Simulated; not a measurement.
# NaBeH3, PBE: a self-consistent calculation at fixed positions

Program: an electronic-structure code (development build), plane waves with its own PAW datasets. The cell is strained, with displaced atoms. It was generated, and needn't be a real material.

## Input

Lengths are in Å, energies in eV and positions fractional. Keys for the starting density, mixing and convergence are left out.

```yaml
crystal:
  lattice:
    - [3.21799, 0.037642, 0.034665]
    - [0.037642, 3.264736, -0.045058]
    - [0.034665, -0.045058, 3.222257]
  atoms:
    - { symbol: Na, position: [0.508098, 0.459768, 0.4822] }
    - { symbol: Be, position: [0.00366, 0.026744, 0.001045] }
    - { symbol: H, position: [0.002368, 0.977556, 0.53536] }
    - { symbol: H, position: [0.4624, 0.964032, 0.970772] }
    - { symbol: H, position: [0.002926, 0.476444, 0.023046] }
kpoints:
  mp_grid: { grid: [6, 6, 6], shift: [0.5, 0.5, 0.5] }
magnetization:
  spin_polarized: false
scf:
  occupations: { method: fermi_dirac }
  lower_state_search: "off"
hamiltonian:
  pseudopotentials: { kind: paw }
  xc: pbe
basis:
  ecutwfc: 420
```

## Result

- Free energy: -1626.7889 eV per cell, -325.3578 eV per atom (its zero depends on the PAW datasets)
- Energy extrapolated to zero smearing: -1626.7889 eV per cell
- Valence electrons: 14
- k-points at the start of the run: 108
- Spin: not polarised

Electrons near each atom are the smooth valence density's integral over a sphere (radii in Å: Na 1.40, Be 1.31, H 0.66). The spheres may overlap, only waves up to 11 Å⁻¹ are summed, and the values aren't ionic charges.

| Atom | Electrons |
|---|---|
| Na 1 | 8.53 |
| Be 2 | 2.40 |
| H 3 | 0.73 |
| H 4 | 0.73 |
| H 5 | 0.74 |

Long-wave Fourier components of the smooth valence density, as its integral over the cell times exp(-iG·r), in electrons:

| h k l | d, Å | Re | Im |
|---|---|---|---|
| 0 1 0 | 3.263 | -5.23 | -1.72 |
| 0 0 1 | 3.221 | -5.36 | -0.56 |
| 1 0 0 | 3.217 | -5.37 | 0.10 |
| 0 1 -1 | 2.325 | 5.47 | 0.35 |
| 1 1 0 | 2.318 | 5.39 | 0.78 |
| 1 0 1 | 2.301 | 5.47 | 0.14 |
| 1 -1 0 | 2.264 | 5.08 | -1.69 |
| 0 1 1 | 2.261 | 4.92 | 2.28 |
| 1 0 -1 | 2.251 | 5.27 | -1.08 |
| 1 1 -1 | 1.885 | -6.34 | -0.96 |
| 1 -1 1 | 1.884 | -6.28 | 1.22 |
| 1 1 1 | 1.878 | -6.09 | -1.83 |
| 1 -1 -1 | 1.823 | -5.81 | 2.01 |
| 0 2 0 | 1.632 | 4.80 | 2.51 |

This state isn't known to be the ground state.
